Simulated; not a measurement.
# Cs2H4Ca, a composed functional: a self-consistent calculation at fixed positions

Program: an electronic-structure code (development build), plane waves with its own PAW datasets. The cell is a known structure type with other elements put in, then strained and with its atoms displaced. It was generated, and needn't be a real material.

## Input

Lengths are in Å, energies in eV and positions fractional. Keys for the starting density, mixing and convergence are left out.

```yaml
crystal:
  lattice:
    - [0.033018, 4.55435, 0.000875]
    - [4.605066, 0.033018, 0.040501]
    - [2.252273, 2.292242, -7.203877]
  atoms:
    - { symbol: Cs, position: [0.350952, 0.351426, 0.298618] }
    - { symbol: Cs, position: [0.652464, 0.642558, 0.704324] }
    - { symbol: H, position: [0.144256, 0.152633, 0.69262] }
    - { symbol: H, position: [0.844925, 0.853105, 0.305048] }
    - { symbol: Ca, position: [0.994897, 0.988119, 0.007873] }
    - { symbol: H, position: [0.496212, 0.001995, 0.993616] }
    - { symbol: H, position: [0.002447, 0.506367, 0.992212] }
kpoints:
  mp_grid: { grid: [4, 4, 3], shift: [0.5, 0.5, 0.5] }
magnetization:
  spin_polarized: false
scf:
  occupations: { method: fermi_dirac }
  lower_state_search: "off"
hamiltonian:
  pseudopotentials: { kind: paw }
  xc: { exchange: { rpw86: 0.25, b88: 0.75 }, correlation: pbesol }
basis:
  ecutwfc: 420
```

## Result

- Free energy: -13320.2860 eV per cell, -1902.8980 eV per atom (its zero depends on the PAW datasets)
- Energy extrapolated to zero smearing: -13320.2860 eV per cell
- Valence electrons: 32
- k-points at the start of the run: 24
- Spin: not polarised

Electrons near each atom are the smooth valence density's integral over a sphere (radii in Å: Cs 1.40, H 0.66, Ca 1.40). The spheres may overlap, only waves up to 11 Å⁻¹ are summed, and the values aren't ionic charges.

| Atom | Electrons |
|---|---|
| Cs 1 | 6.70 |
| Cs 2 | 6.70 |
| H 3 | 0.63 |
| H 4 | 0.65 |
| Ca 5 | 8.46 |
| H 6 | 0.66 |
| H 7 | 0.65 |

Long-wave Fourier components of the smooth valence density, as its integral over the cell times exp(-iG·r), in electrons:

| h k l | d, Å | Re | Im |
|---|---|---|---|
| 0 0 1 | 7.224 | 5.88 | -0.27 |
| 0 1 0 | 4.410 | 2.10 | 0.43 |
| 0 1 1 | 4.364 | 2.38 | 0.13 |
| 1 0 0 | 4.344 | 2.41 | 0.30 |
| 1 0 1 | 4.343 | 2.12 | 0.01 |
| 0 0 2 | 3.612 | -0.08 | -0.39 |
| 0 1 -1 | 3.358 | 11.2 | 1.03 |
| 1 0 -1 | 3.309 | 11.1 | 0.39 |
| 1 0 2 | 3.308 | 11.0 | -0.70 |
| 0 1 2 | 3.298 | 11.0 | -0.12 |
| 1 1 1 | 3.261 | 13.1 | 0.34 |
| 1 -1 0 | 3.215 | 12.8 | -0.41 |
| 1 1 0 | 2.987 | 1.62 | 0.61 |
| 1 1 2 | 2.958 | 1.47 | -0.07 |

This state isn't known to be the ground state.
